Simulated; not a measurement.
# BH3, a composed functional: a self-consistent calculation at fixed positions

Program: an electronic-structure code (development build), plane waves with its own PAW datasets. The system is an isolated atom, molecule or cluster in a periodic box.

## Input

Lengths are in Å, energies in eV and positions fractional. Keys for the starting density, mixing and convergence are left out.

```yaml
crystal:
  lattice:
    - [9.428825, 0.0, 0.0]
    - [0.0, 9.384284, 0.0]
    - [0.0, 0.0, 9.73434]
  atoms:
    - { symbol: B, position: [0.507923598, 0.506913252, 0.469405923], spin: 1.0 }
    - { symbol: H, position: [0.526220769, 0.513220883, 0.588757813] }
    - { symbol: H, position: [0.439850251, 0.587924968, 0.411242187] }
    - { symbol: H, position: [0.560149749, 0.412075032, 0.416078808] }
kpoints:
  mp_grid: { grid: [1, 1, 1], shift: [0.0, 0.0, 0.0] }
magnetization:
  spin_polarized: true
scf:
  occupations: { method: gaussian, width: 0.1206 }
hamiltonian:
  pseudopotentials: { kind: paw }
  xc: { exchange: r2scan, correlation: pbesol }
basis:
  ecutwfc: 500
total_charge: -1
```

## Result

- Free energy: -206.6959 eV per cell, -51.6740 eV per atom (its zero depends on the PAW datasets)
- Energy extrapolated to zero smearing: -206.6881 eV per cell
- Valence electrons: 7
- k-points at the start of the run: 1
- Spin: collinear
- Total spin moment of the cell: about 1.0 μB

Electrons near each atom are the smooth valence density's integral over a sphere (radii in Å: B 1.15, H 0.66). The spheres may overlap, only waves up to 11 Å⁻¹ are summed, and the values aren't ionic charges. The spin moments are the program's own, from other spheres that don't overlap.

| Atom | Electrons | Spin moment, μB |
|---|---|---|
| B 1 | 3.35 | 0.04 |
| H 2 | 0.82 | -0.01 |
| H 3 | 0.84 | -0.01 |
| H 4 | 0.84 | -0.01 |

Long-wave Fourier components of the smooth valence density, as its integral over the cell times exp(-iG·r), in electrons:

| h k l | d, Å | Re | Im |
|---|---|---|---|
| 0 0 1 | 9.734 | -5.56 | -1.12 |
| 1 0 0 | 9.429 | -5.84 | 0.49 |
| 0 1 0 | 9.384 | -5.72 | 0.34 |
| 1 0 1 | 6.773 | 5.03 | 0.64 |
| 1 0 -1 | 6.773 | 5.11 | -1.27 |
| 0 1 1 | 6.756 | 4.96 | 0.67 |
| 0 1 -1 | 6.756 | 4.95 | -1.08 |
| 1 1 0 | 6.651 | 5.53 | -0.54 |
| 1 -1 0 | 6.651 | 4.91 | -0.12 |
| 1 1 1 | 5.492 | -4.70 | -0.50 |
| 1 1 -1 | 5.492 | -4.83 | 1.37 |
| 1 -1 1 | 5.492 | -4.16 | -0.46 |
| 1 -1 -1 | 5.492 | -4.26 | 0.66 |
| 0 0 2 | 4.867 | 3.37 | 1.65 |

This state isn't known to be the ground state.
